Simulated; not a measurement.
# O6PtNa2H6, PBEsol: a self-consistent calculation at fixed positions

Program: an electronic-structure code (development build), plane waves with its own PAW datasets. The cell is a slab in vacuum. It was generated, and needn't be a real material.

## Input

Lengths are in Å, energies in eV and positions fractional. Keys for the starting density, mixing and convergence are left out.

```yaml
crystal:
  lattice:
    - [6.017428, 0.0, 0.0]
    - [-0.074566, 4.834501, 0.0]
    - [0.0, 0.0, 20.62526332]
  atoms:
    - { symbol: O, position: [0.096305, 0.227646, 0.57691643] }
    - { symbol: O, position: [0.517464, 0.235667, 0.49357079] }
    - { symbol: O, position: [0.082871, 0.250327, 0.43234632] }
    - { symbol: O, position: [0.368689, 0.738121, 0.42464611] }
    - { symbol: O, position: [0.945882, 0.725743, 0.50541226] }
    - { symbol: O, position: [0.382877, 0.70982, 0.57054308] }
    - { symbol: Pt, position: [0.235113, 0.979415, 0.49972988] }
    - { symbol: Na, position: [0.72074, 0.967661, 0.58448273] }
    - { symbol: Na, position: [0.743892, 0.997935, 0.41826357] }
    - { symbol: H, position: [0.201061, 0.374945, 0.58788405] }
    - { symbol: H, position: [0.512781, 0.398629, 0.46283115] }
    - { symbol: H, position: [0.990039, 0.400774, 0.45158806] }
    - { symbol: H, position: [0.274073, 0.591044, 0.41211595] }
    - { symbol: H, position: [0.953586, 0.567335, 0.53783993] }
    - { symbol: H, position: [0.471853, 0.566568, 0.54947098] }
kpoints:
  mp_grid: { grid: [3, 4, 1], shift: [0.0, 0.5, 0.0] }
magnetization:
  spin_polarized: false
scf:
  occupations: { method: fermi_dirac, width: 0.026 }
  lower_state_search: "off"
hamiltonian:
  pseudopotentials: { kind: paw }
  xc: pbesol
efield:
  axis: 3
  dipole_correction: true
basis:
  ecutwfc: 420
```

## Result

- Free energy: -18793.9117 eV per cell, -1252.9274 eV per atom (its zero depends on the PAW datasets)
- Energy extrapolated to zero smearing: -18793.9117 eV per cell
- Valence electrons: 78
- k-points at the start of the run: 6
- Spin: not polarised

Electrons near each atom are the smooth valence density's integral over a sphere (radii in Å: O 0.95, Pt 1.40, Na 1.40, H 0.66). The spheres may overlap, only waves up to 11 Å⁻¹ are summed, and the values aren't ionic charges.

| Atom | Electrons |
|---|---|
| O 1 | 5.74 |
| O 2 | 5.75 |
| O 3 | 5.73 |
| O 4 | 5.79 |
| O 5 | 5.73 |
| O 6 | 5.74 |
| Pt 7 | 16.89 |
| Na 8 | 8.22 |
| Na 9 | 8.25 |
| H 10 | 1.04 |
| H 11 | 0.94 |
| H 12 | 0.96 |
| H 13 | 1.12 |
| H 14 | 0.93 |
| H 15 | 1.02 |

Long-wave Fourier components of the smooth valence density, as its integral over the cell times exp(-iG·r), in electrons:

| h k l | d, Å | Re | Im |
|---|---|---|---|
| 0 0 1 | 20.625 | -72.1 | 0.23 |
| 0 0 2 | 10.313 | 56.1 | -0.24 |
| 0 0 3 | 6.875 | -34.5 | -0.06 |
| 1 0 0 | 6.017 | 1.06 | -12.7 |
| 1 0 1 | 5.776 | -1.15 | 12.9 |
| 1 0 -1 | 5.776 | -1.07 | 12.8 |
| 1 0 2 | 5.197 | 1.28 | -13.1 |
| 1 0 -2 | 5.197 | 1.21 | -13.2 |
| 0 0 4 | 5.156 | 12.9 | 0.63 |
| 0 1 0 | 4.835 | 24.6 | 2.95 |
| 0 1 1 | 4.707 | -23.3 | -2.80 |
| 0 1 -1 | 4.707 | -22.1 | -2.64 |
| 1 0 3 | 4.528 | -1.37 | 13.3 |
| 1 0 -3 | 4.528 | -1.43 | 13.6 |

This state isn't known to be the ground state.
